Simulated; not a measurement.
# Sb2Co2, PBE: a self-consistent calculation at fixed positions

Program: an electronic-structure code (development build), plane waves with its own PAW datasets. The cell is strained, with displaced atoms. It was generated, and needn't be a real material.

## Input

Lengths are in Å, energies in eV and positions fractional. Keys for the starting density, mixing and convergence are left out.

```yaml
crystal:
  lattice:
    - [3.803847, -0.024883, -0.030013]
    - [-1.923473, 3.268863, 0.039405]
    - [-0.039802, 0.037361, 4.89444]
  atoms:
    - { symbol: Sb, position: [0.350588, 0.704429, 0.275417] }
    - { symbol: Sb, position: [0.700325, 0.318716, 0.770544] }
    - { symbol: Co, position: [0.026073, 0.024963, 0.004478], spin: 3, spin_axis: [0.99888, 0.02519, 0.04014] }
    - { symbol: Co, position: [0.979945, 0.976524, 0.489425], spin: 3, spin_axis: [-0.42474, -0.89537, 0.13383] }
kpoints:
  mp_grid: { grid: [6, 6, 4], shift: [0.0, 0.5, 0.0] }
magnetization:
  noncollinear: true
  spin_orbit: false
scf:
  occupations: { method: fermi_dirac, width: 0.0536 }
hamiltonian:
  pseudopotentials: { kind: paw }
  xc: pbe
basis:
  ecutwfc: 420
```

## Result

- Free energy: -23220.9545 eV per cell, -5805.2386 eV per atom (its zero depends on the PAW datasets)
- Energy extrapolated to zero smearing: -23220.9446 eV per cell
- Valence electrons: 64
- k-points at the start of the run: 72
- Spin: spinor wavefunctions, with every site's spin moment under 0.01 μB

Electrons near each atom are the smooth valence density's integral over a sphere (radii in Å: Sb 1.40, Co 1.39). The spheres may overlap, only waves up to 11 Å⁻¹ are summed, and the values aren't ionic charges.

| Atom | Electrons |
|---|---|
| Sb 1 | 13.53 |
| Sb 2 | 13.48 |
| Co 3 | 17.41 |
| Co 4 | 17.48 |

Long-wave Fourier components of the smooth valence density, as the integral over the cell of the density times exp(-iG·r), in electrons:

| h k l | d, Å | Re | Im |
|---|---|---|---|
| 0 0 1 | 4.894 | -0.33 | -1.38 |
| 1 -1 0 | 3.303 | 13.7 | 0.76 |
| 1 0 0 | 3.266 | 17.6 | 0.90 |
| 0 1 0 | 3.256 | 19.5 | 0.37 |
| 1 -1 -1 | 2.765 | -11.9 | 0.64 |
| 0 1 1 | 2.730 | 15.1 | -8.14 |
| 1 0 -1 | 2.724 | 14.5 | -2.60 |
| 1 -1 1 | 2.711 | 11.8 | -3.75 |
| 1 0 1 | 2.709 | -13.6 | -0.32 |
| 0 1 -1 | 2.692 | -15.0 | -3.62 |
| 0 0 2 | 2.447 | 8.20 | 5.10 |
| 1 -1 -2 | 1.986 | 26.8 | 0.63 |
| 0 1 2 | 1.970 | 21.8 | -0.66 |
| 1 0 -2 | 1.964 | 23.6 | -0.42 |

This state isn't known to be the ground state.
